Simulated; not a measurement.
# NaSr2O6Fe, PBE +U: a self-consistent calculation at fixed positions

Program: an electronic-structure code (development build), plane waves with its own PAW datasets. The cell is a known structure type with other elements put in, then strained and with its atoms displaced. It was generated, and needn't be a real material.

## Input

Lengths are in Å, energies in eV and positions fractional. Keys for the starting density, mixing and convergence are left out.

```yaml
crystal:
  lattice:
    - [-0.01332, 4.010183, 3.963847]
    - [4.015746, -0.05205, 4.002577]
    - [4.003528, 4.036695, -0.039833]
  atoms:
    - { symbol: Na, position: [0.023081, 0.978526, 0.986236] }
    - { symbol: Sr, position: [0.269618, 0.259499, 0.234643] }
    - { symbol: Sr, position: [0.725052, 0.756024, 0.753619] }
    - { symbol: O, position: [0.76521, 0.23792, 0.229963] }
    - { symbol: O, position: [0.255264, 0.74689, 0.268672] }
    - { symbol: O, position: [0.239113, 0.742877, 0.775403] }
    - { symbol: O, position: [0.757408, 0.238398, 0.754205] }
    - { symbol: O, position: [0.253684, 0.200584, 0.761291] }
    - { symbol: O, position: [0.749593, 0.742709, 0.241361] }
    - { symbol: Fe, position: [0.511179, 0.493966, 0.482436] }
kpoints:
  mp_grid: { grid: [4, 4, 4], shift: [0.5, 0.0, 0.0] }
magnetization:
  spin_polarized: true
scf:
  occupations: { method: fermi_dirac, width: 0.0207 }
hamiltonian:
  pseudopotentials: { kind: paw }
  xc: pbe
  hubbard:
    projectors: all-electron-ortho-atomic
    sites:
      - { species: Fe, l: d, u_eff: 1.56 }
      - { species: O, l: p, u_eff: 0.0 }
    v: [{ species: [Fe, O], l: [d, p], v: 0.61, r_cut: 2.291 }]
basis:
  ecutwfc: 420
```

## Result

- Free energy: -16457.8078 eV per cell, -1645.7808 eV per atom (its zero depends on the PAW datasets)
- Energy extrapolated to zero smearing: -16457.8046 eV per cell
- Valence electrons: 81
- k-points at the start of the run: 32
- Spin: collinear
- Total spin moment of the cell: about 5.0 μB

Electrons near each atom are the smooth valence density's integral over a sphere (radii in Å: Na 1.40, Sr 1.40, O 0.95, Fe 1.40). The spheres may overlap, only waves up to 11 Å⁻¹ are summed, and the values aren't ionic charges. The spin moments are the program's own, from other spheres that don't overlap.

| Atom | Electrons | Spin moment, μB |
|---|---|---|
| Na 1 | 10.21 | 0.00 |
| Sr 2 | 7.98 | 0.00 |
| Sr 3 | 7.99 | 0.00 |
| O 4 | 5.48 | 0.33 |
| O 5 | 5.53 | 0.28 |
| O 6 | 5.50 | 0.33 |
| O 7 | 5.47 | 0.45 |
| O 8 | 5.48 | 0.44 |
| O 9 | 5.51 | 0.29 |
| Fe 10 | 15.83 | 2.33 |

Long-wave Fourier components of the smooth valence density, as its integral over the cell times exp(-iG·r), in electrons:

| h k l | d, Å | Re | Im |
|---|---|---|---|
| 0 1 0 | 4.684 | -4.04 | 0.84 |
| 0 0 1 | 4.666 | -3.09 | -0.77 |
| 1 0 0 | 4.625 | -6.81 | -0.24 |
| 1 1 1 | 4.605 | -3.68 | -0.28 |
| 1 0 1 | 4.049 | 18.3 | 0.06 |
| 0 1 1 | 4.016 | 17.8 | 4.71 |
| 1 1 0 | 4.003 | 18.5 | -1.26 |
| 0 1 -1 | 2.875 | 17.8 | -3.17 |
| 1 -1 0 | 2.860 | 17.0 | -2.64 |
| 1 1 2 | 2.842 | 17.4 | 5.83 |
| 1 0 -1 | 2.836 | 17.1 | -3.36 |
| 1 2 1 | 2.834 | 17.8 | -1.50 |
| 2 1 1 | 2.819 | 17.2 | -0.41 |
| 1 -1 1 | 2.455 | -3.10 | -1.52 |

This state isn't known to be the ground state.
